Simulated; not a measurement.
# NaScTe2, a composed functional: a self-consistent calculation at fixed positions

Program: an electronic-structure code (development build), plane waves with its own PAW datasets. The cell is strained, with displaced atoms. It was generated, and needn't be a real material.

## Input

Lengths are in Å, energies in eV and positions fractional. Keys for the starting density, mixing and convergence are left out.

```yaml
crystal:
  lattice:
    - [4.223884, 0.060886, 0.040194]
    - [-2.059213, 3.600594, 0.081746]
    - [-2.022851, 1.38914, 7.482232]
  atoms:
    - { symbol: Na, position: [0.085495, 0.059358, 0.010365] }
    - { symbol: Sc, position: [0.574612, 0.50436, 0.470695] }
    - { symbol: Te, position: [0.220855, 0.723772, 0.721301] }
    - { symbol: Te, position: [0.710892, 0.205221, 0.28003] }
kpoints:
  mp_grid: { grid: [5, 5, 3], shift: [0.0, 0.0, 0.0] }
magnetization:
  spin_polarized: false
scf:
  occupations: { method: fermi_dirac, width: 0.1443 }
  lower_state_search: "off"
hamiltonian:
  pseudopotentials: { kind: paw }
  xc:
    exchange: { pbe: { weight: 1.0, kappa: 1.199, mu: 0.1449 } }
    correlation: lyp
basis:
  ecutwfc: 420
```

## Result

- Free energy: -17420.2991 eV per cell, -4355.0748 eV per atom (its zero depends on the PAW datasets)
- Energy extrapolated to zero smearing: -17420.2930 eV per cell
- Valence electrons: 52
- k-points at the start of the run: 38
- Spin: not polarised

Electrons near each atom are the smooth valence density's integral over a sphere (radii in Å: Na 1.40, Sc 1.40, Te 1.40). The spheres may overlap, only waves up to 11 Å⁻¹ are summed, and the values aren't ionic charges.

| Atom | Electrons |
|---|---|
| Na 1 | 8.28 |
| Sc 2 | 9.60 |
| Te 3 | 14.20 |
| Te 4 | 14.39 |

Long-wave Fourier components of the smooth valence density, as its integral over the cell times exp(-iG·r), in electrons:

| h k l | d, Å | Re | Im |
|---|---|---|---|
| 0 0 1 | 7.459 | -6.61 | -2.23 |
| 0 0 2 | 3.729 | -6.88 | 1.88 |
| 1 0 0 | 3.671 | -1.07 | -0.46 |
| 1 -1 -1 | 3.566 | 4.66 | 3.48 |
| 0 1 0 | 3.548 | 0.65 | -2.13 |
| 0 1 1 | 3.507 | -7.41 | -6.53 |
| 1 0 -1 | 3.463 | -8.44 | -12.0 |
| 1 -1 0 | 3.419 | -7.86 | -3.98 |
| 1 0 1 | 3.147 | 30.9 | -1.63 |
| 1 -1 -2 | 3.047 | 29.0 | -4.82 |
| 0 1 -1 | 2.968 | 30.0 | 0.78 |
| 0 1 2 | 2.897 | 5.45 | -3.98 |
| 1 -1 1 | 2.791 | 4.26 | 0.08 |
| 1 0 -2 | 2.789 | 8.71 | 3.40 |

This state isn't known to be the ground state.
